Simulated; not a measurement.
# NSiC, PBE: a self-consistent calculation at fixed positions

Program: an electronic-structure code (development build), plane waves with its own PAW datasets. The cell is strained, with displaced atoms. It was generated, and needn't be a real material.

## Input

Lengths are in Å, energies in eV and positions fractional. Keys for the starting density, mixing and convergence are left out.

```yaml
crystal:
  lattice:
    - [0.000417, 2.121307, 2.124228]
    - [2.122067, 0.004365, 2.12028]
    - [2.130245, 2.125538, -0.003813]
  atoms:
    - { symbol: "N", position: [0.273073, 0.249707, 0.226261] }
    - { symbol: Si, position: [0.016133, 0.907127, 0.995618] }
    - { symbol: C, position: [0.708442, 0.768349, 0.756287] }
kpoints:
  mp_grid: { grid: [7, 7, 7], shift: [0.5, 0.5, 0.5] }
magnetization:
  spin_polarized: false
scf:
  occupations: { method: fermi_dirac }
  lower_state_search: "off"
hamiltonian:
  pseudopotentials: { kind: paw }
  xc: pbe
basis:
  ecutwfc: 420
```

## Result

- Free energy: -1262.5515 eV per cell, -420.8505 eV per atom (its zero depends on the PAW datasets)
- Energy extrapolated to zero smearing: -1262.5319 eV per cell
- Valence electrons: 13
- k-points at the start of the run: 172
- Spin: not polarised

Electrons near each atom are the smooth valence density's integral over a sphere (radii in Å: N 1.02, Si 1.40, C 1.06). The spheres may overlap, only waves up to 11 Å⁻¹ are summed, and the values aren't ionic charges.

| Atom | Electrons |
|---|---|
| N 1 | 5.33 |
| Si 2 | 7.12 |
| C 3 | 4.46 |

Long-wave Fourier components of the smooth valence density, as its integral over the cell times exp(-iG·r), in electrons:

| h k l | d, Å | Re | Im |
|---|---|---|---|
| 0 0 1 | 2.459 | 1.09 | -0.82 |
| 1 1 1 | 2.453 | 0.66 | 1.20 |
| 1 0 0 | 2.452 | -0.31 | -1.02 |
| 0 1 0 | 2.446 | 0.69 | -0.48 |
| 0 1 1 | 2.126 | -3.72 | 0.13 |
| 1 1 0 | 2.124 | -3.69 | 0.28 |
| 1 0 1 | 2.121 | -3.65 | -0.41 |
| 1 0 -1 | 1.505 | 1.35 | -0.14 |
| 1 1 2 | 1.505 | 1.51 | 0.12 |
| 2 1 1 | 1.501 | 1.30 | -0.08 |
| 0 1 -1 | 1.501 | 1.55 | -0.30 |
| 1 2 1 | 1.500 | 1.59 | -0.17 |
| 1 -1 0 | 1.499 | 1.38 | 0.19 |
| 0 1 2 | 1.284 | -0.51 | 0.44 |

This state isn't known to be the ground state.
